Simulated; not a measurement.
# TmSi2Ir2, PBE +U: a self-consistent calculation at fixed positions

Program: an electronic-structure code (development build), plane waves with its own PAW datasets. The cell is a known structure type with other elements put in, at an estimated volume. It was generated, and needn't be a real material.

## Input

Lengths are in Å, energies in eV and positions fractional. Keys for the starting density, mixing and convergence are left out.

```yaml
crystal:
  lattice:
    - [0.0, 4.10843198, 0.0]
    - [4.10843198, 0.0, 0.0]
    - [2.05421599, 2.05421599, -4.69543529]
  atoms:
    - { symbol: Tm, position: [0.0, 0.0, 0.0], spin: 2.0 }
    - { symbol: Si, position: [0.375, 0.375, 0.25], spin: 0.0 }
    - { symbol: Si, position: [0.625, 0.625, 0.75], spin: 0.0 }
    - { symbol: Ir, position: [0.75, 0.25, 0.5], spin: -1.0 }
    - { symbol: Ir, position: [0.25, 0.75, 0.5], spin: 1.0 }
kpoints:
  mp_grid: { grid: [5, 5, 4], shift: [0.0, 0.0, 0.5] }
magnetization:
  spin_polarized: true
scf:
  occupations: { method: methfessel_paxton, width: 0.0192 }
hamiltonian:
  pseudopotentials: { kind: paw }
  xc: pbe
  hubbard:
    projectors: all-electron-ortho-atomic
    sites: [{ species: Tm, l: f, u: 2.99, j: 0.68 }]
basis:
  ecutwfc: 420
```

## Result

- Free energy: -38058.3442 eV per cell, -7611.6688 eV per atom (its zero depends on the PAW datasets)
- Energy extrapolated to zero smearing: -38058.3442 eV per cell
- Valence electrons: 65
- k-points at the start of the run: 50 (the crystal's symmetry wasn't imposed)
- Spin: collinear
- Total spin moment of the cell: about 1.5 μB

Electrons near each atom are the smooth valence density's integral over a sphere (radii in Å: Tm 1.40, Si 1.40, Ir 1.40). The spheres may overlap, only waves up to 11 Å⁻¹ are summed, and the values aren't ionic charges. The spin moments are the program's own, from other spheres that don't overlap.

| Atom | Electrons | Spin moment, μB |
|---|---|---|
| Tm 1 | 20.86 | 1.54 |
| Si 2 | 4.27 | 0.00 |
| Si 3 | 4.27 | 0.00 |
| Ir 4 | 16.38 | 0.00 |
| Ir 5 | 16.38 | 0.00 |

Eigenvalues of the Hubbard occupation matrices (spin up; spin down):

- Tm 1 4f: 1.00 1.00 1.00 1.00 1.00 1.00 1.00; 0.01 0.48 0.99 1.00 1.00 1.00 1.00

Long-wave Fourier components of the smooth valence density, as its integral over the cell times exp(-iG·r), in electrons:

| h k l | d, Å | Re | Im |
|---|---|---|---|
| 0 0 1 | 4.695 | -7.80 | 0.00 |
| 0 1 0 | 3.764 | 15.1 | 0.00 |
| 0 1 1 | 3.764 | 15.1 | 0.00 |
| 1 0 0 | 3.764 | 15.1 | 0.00 |
| 1 0 1 | 3.764 | 15.1 | 0.00 |
| 1 1 1 | 2.905 | -1.96 | 0.00 |
| 1 -1 0 | 2.905 | -1.96 | 0.00 |
| 0 1 2 | 2.490 | 14.7 | 0.00 |
| 0 1 -1 | 2.490 | 14.7 | 0.00 |
| 1 0 2 | 2.490 | 14.7 | 0.00 |
| 1 0 -1 | 2.490 | 14.7 | 0.00 |
| 1 1 0 | 2.470 | 29.7 | 0.00 |
| 1 1 2 | 2.470 | 29.7 | 0.00 |
| 1 -1 1 | 2.470 | 29.7 | 0.00 |

This state isn't known to be the ground state. An open f shell has many self-consistent states, and a run often ends in a higher one.
